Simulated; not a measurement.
# Pr2S6Yb2, r2SCAN: a self-consistent calculation at fixed positions

Program: an electronic-structure code (development build), plane waves with its own PAW datasets. The cell is disordered. It was generated, and needn't be a real material.

## Input

Lengths are in Å, energies in eV and positions fractional. Keys for the starting density, mixing and convergence are left out.

```yaml
crystal:
  lattice:
    - [5.879414, -1.070766, -0.669821]
    - [0.534772, 6.414747, 0.021978]
    - [-0.405199, -0.179784, 6.100752]
  atoms:
    - { symbol: Pr, position: [0.66221, 0.523204, 0.167678] }
    - { symbol: Pr, position: [0.155931, 0.260014, 0.287002] }
    - { symbol: S, position: [0.532743, 0.824058, 0.826204] }
    - { symbol: S, position: [0.241714, 0.880869, 0.533145] }
    - { symbol: S, position: [0.846959, 0.52404, 0.736395] }
    - { symbol: S, position: [0.278508, 0.486051, 0.73781] }
    - { symbol: Yb, position: [0.904069, 0.089719, 0.724138] }
    - { symbol: Yb, position: [0.169627, 0.762074, 0.068973] }
    - { symbol: S, position: [0.576202, 0.951393, 0.340525] }
    - { symbol: S, position: [0.422728, 0.176574, 0.863412] }
kpoints:
  mp_grid: { grid: [3, 3, 3], shift: [0.0, 0.0, 0.0] }
magnetization:
  spin_polarized: false
scf:
  occupations: { method: fermi_dirac }
  lower_state_search: standard
hamiltonian:
  pseudopotentials: { kind: paw }
  xc: r2scan
basis:
  ecutwfc: 500
```

## Result

- Free energy: -46947.7673 eV per cell, -4694.7767 eV per atom (its zero depends on the PAW datasets)
- Energy extrapolated to zero smearing: -46947.3481 eV per cell
- Valence electrons: 110
- k-points at the start of the run: 14
- Spin: not polarised

Electrons near each atom are the smooth valence density's integral over a sphere (radii in Å: Pr 1.40, S 1.32, Yb 1.40). The spheres may overlap, only waves up to 11 Å⁻¹ are summed, and the values aren't ionic charges.

| Atom | Electrons |
|---|---|
| Pr 1 | 10.41 |
| Pr 2 | 10.42 |
| S 3 | 5.39 |
| S 4 | 5.36 |
| S 5 | 5.24 |
| S 6 | 5.31 |
| Yb 7 | 22.02 |
| Yb 8 | 22.10 |
| S 9 | 5.26 |
| S 10 | 5.31 |

Long-wave Fourier components of the smooth valence density, as its integral over the cell times exp(-iG·r), in electrons:

| h k l | d, Å | Re | Im |
|---|---|---|---|
| 0 1 0 | 6.399 | 12.0 | 6.50 |
| 0 0 1 | 6.020 | 15.8 | 8.14 |
| 1 0 0 | 5.894 | 16.9 | -11.0 |
| 1 0 -1 | 4.635 | 15.1 | -19.9 |
| 1 -1 0 | 4.578 | -3.88 | 5.83 |
| 0 1 -1 | 4.496 | -19.2 | 2.28 |
| 0 1 1 | 4.282 | 3.61 | 32.9 |
| 1 1 0 | 4.128 | 23.8 | -4.24 |
| 1 0 1 | 3.886 | -14.3 | -0.56 |
| 1 -1 -1 | 3.835 | 8.44 | -19.5 |
| 1 1 -1 | 3.678 | 17.3 | -5.45 |
| 1 -1 1 | 3.479 | -29.4 | -9.94 |
| 0 2 0 | 3.200 | -4.76 | -9.62 |
| 1 1 1 | 3.184 | 6.40 | 17.0 |

This state isn't known to be the ground state.
